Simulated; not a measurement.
# Dy2Ga2, PBE +U: a self-consistent calculation at fixed positions

Program: an electronic-structure code (development build), plane waves with its own PAW datasets. The cell is a known structure type with other elements put in, at an estimated volume. It was generated, and needn't be a real material.

## Input

Lengths are in Å, energies in eV and positions fractional. Keys for the starting density, mixing and convergence are left out.

```yaml
crystal:
  lattice:
    - [2.84636724, 2.84636724, 5.69273447]
    - [-2.84636724, 2.84636724, 0.0]
    - [2.84636724, 2.84636724, 0.0]
  atoms:
    - { symbol: Dy, position: [0.0, 0.0, 0.0], spin: 5.0 }
    - { symbol: Dy, position: [0.5, 0.5, 0.0], spin: -5.0 }
    - { symbol: Ga, position: [0.0, 0.5, 0.5] }
    - { symbol: Ga, position: [0.5, 0.0, 0.5] }
kpoints:
  mp_grid: { grid: [3, 5, 6], shift: [0.0, 0.5, 0.0] }
magnetization:
  spin_polarized: true
scf:
  occupations: { method: fermi_dirac }
hamiltonian:
  pseudopotentials: { kind: paw }
  xc: pbe
  hubbard:
    projectors: all-electron-ortho-atomic
    sites: [{ species: Dy, l: f, u_eff: 2.08 }]
basis:
  ecutwfc: 420
```

## Result

- Free energy: -28776.5993 eV per cell, -7194.1498 eV per atom (its zero depends on the PAW datasets)
- Energy extrapolated to zero smearing: -28776.4961 eV per cell
- Valence electrons: 66
- k-points at the start of the run: 46 (the crystal's symmetry wasn't imposed)
- Spin: collinear
- Total spin moment of the cell: about 0.0 μB

Electrons near each atom are the smooth valence density's integral over a sphere (radii in Å: Dy 1.40, Ga 1.40). The spheres may overlap, only waves up to 11 Å⁻¹ are summed, and the values aren't ionic charges. The spin moments are the program's own, from other spheres that don't overlap.

| Atom | Electrons | Spin moment, μB |
|---|---|---|
| Dy 1 | 17.74 | 4.99 |
| Dy 2 | 17.74 | -4.99 |
| Ga 3 | 12.12 | 0.04 |
| Ga 4 | 12.12 | -0.04 |

Long-wave Fourier components of the smooth valence density, as its integral over the cell times exp(-iG·r), in electrons:

| h k l | d, Å | Re | Im |
|---|---|---|---|
| 2 0 1 | 3.287 | 7.56 | 0.00 |
| 0 0 1 | 3.287 | 7.55 | 0.00 |
| 1 1 0 | 3.287 | 7.57 | 0.00 |
| 1 -1 0 | 3.287 | 7.57 | 0.00 |
| 1 1 1 | 2.846 | 41.5 | 0.00 |
| 1 -1 1 | 2.846 | 41.5 | 0.00 |
| 2 0 0 | 2.846 | 41.6 | 0.00 |
| 0 2 0 | 2.013 | 31.2 | 0.00 |
| 2 0 2 | 2.013 | 31.2 | 0.00 |
| 1 1 -1 | 2.013 | 31.2 | 0.00 |
| 1 -1 -1 | 2.013 | 31.2 | 0.00 |
| 3 1 1 | 2.013 | 31.2 | 0.00 |
| 3 -1 1 | 2.013 | 31.2 | 0.00 |
| 3 1 2 | 1.716 | 1.68 | 0.00 |

This state isn't known to be the ground state. An open f shell has many self-consistent states, and a run often ends in a higher one.
